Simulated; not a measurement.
# Si4Ba4, PBE: a self-consistent calculation at fixed positions

Program: an electronic-structure code (development build), plane waves with its own PAW datasets. The cell is a known structure type with other elements put in, at an estimated volume. It was generated, and needn't be a real material.

## Input

Lengths are in Å, energies in eV and positions fractional. Keys for the starting density, mixing and convergence are left out.

```yaml
crystal:
  lattice:
    - [0.0, 4.418756, 0.0]
    - [4.418756, 0.0, 0.0]
    - [2.209378, 2.209378, -11.752862]
  atoms:
    - { symbol: Si, position: [0.335, 0.335, 0.33] }
    - { symbol: Si, position: [0.085, 0.585, 0.83] }
    - { symbol: Si, position: [0.415, 0.915, 0.17] }
    - { symbol: Si, position: [0.665, 0.665, 0.67] }
    - { symbol: Ba, position: [0.199, 0.199, 0.602] }
    - { symbol: Ba, position: [0.949, 0.449, 0.102] }
    - { symbol: Ba, position: [0.551, 0.051, 0.898] }
    - { symbol: Ba, position: [0.801, 0.801, 0.398] }
kpoints:
  mp_grid: { grid: [4, 4, 2], shift: [0.0, 0.0, 0.5] }
magnetization:
  spin_polarized: false
scf:
  occupations: { method: fermi_dirac, width: 0.049 }
  lower_state_search: "off"
hamiltonian:
  pseudopotentials: { kind: paw }
  xc: pbe
basis:
  ecutwfc: 420
```

## Result

- Free energy: -26342.6374 eV per cell, -3292.8297 eV per atom (its zero depends on the PAW datasets)
- Energy extrapolated to zero smearing: -26342.6234 eV per cell
- Valence electrons: 56
- k-points at the start of the run: 10
- Spin: not polarised

Electrons near each atom are the smooth valence density's integral over a sphere (radii in Å: Si 1.40, Ba 1.40). The spheres may overlap, only waves up to 11 Å⁻¹ are summed, and the values aren't ionic charges.

| Atom | Electrons |
|---|---|
| Si 1 | 3.11 |
| Si 2 | 3.11 |
| Si 3 | 3.11 |
| Si 4 | 3.11 |
| Ba 5 | 7.46 |
| Ba 6 | 7.46 |
| Ba 7 | 7.46 |
| Ba 8 | 7.46 |

Long-wave Fourier components of the smooth valence density, as its integral over the cell times exp(-iG·r), in electrons:

| h k l | d, Å | Re | Im |
|---|---|---|---|
| 0 0 2 | 5.876 | 1.69 | 0.00 |
| 0 1 0 | 4.343 | 1.43 | -1.43 |
| 0 1 1 | 4.343 | 1.43 | 1.43 |
| 1 0 0 | 4.343 | 1.43 | 1.43 |
| 1 0 1 | 4.343 | 1.43 | -1.43 |
| 0 1 -1 | 3.849 | -4.33 | -4.33 |
| 1 0 -1 | 3.849 | -4.33 | 4.33 |
| 0 1 2 | 3.849 | -4.33 | 4.33 |
| 1 0 2 | 3.849 | -4.33 | -4.33 |
| 0 1 -2 | 3.220 | 6.40 | -6.40 |
| 1 0 -2 | 3.220 | 6.40 | 6.40 |
| 0 1 3 | 3.220 | 6.40 | 6.40 |
| 1 0 3 | 3.220 | 6.40 | -6.40 |
| 1 1 0 | 3.020 | -13.3 | 0.00 |

This state isn't known to be the ground state.
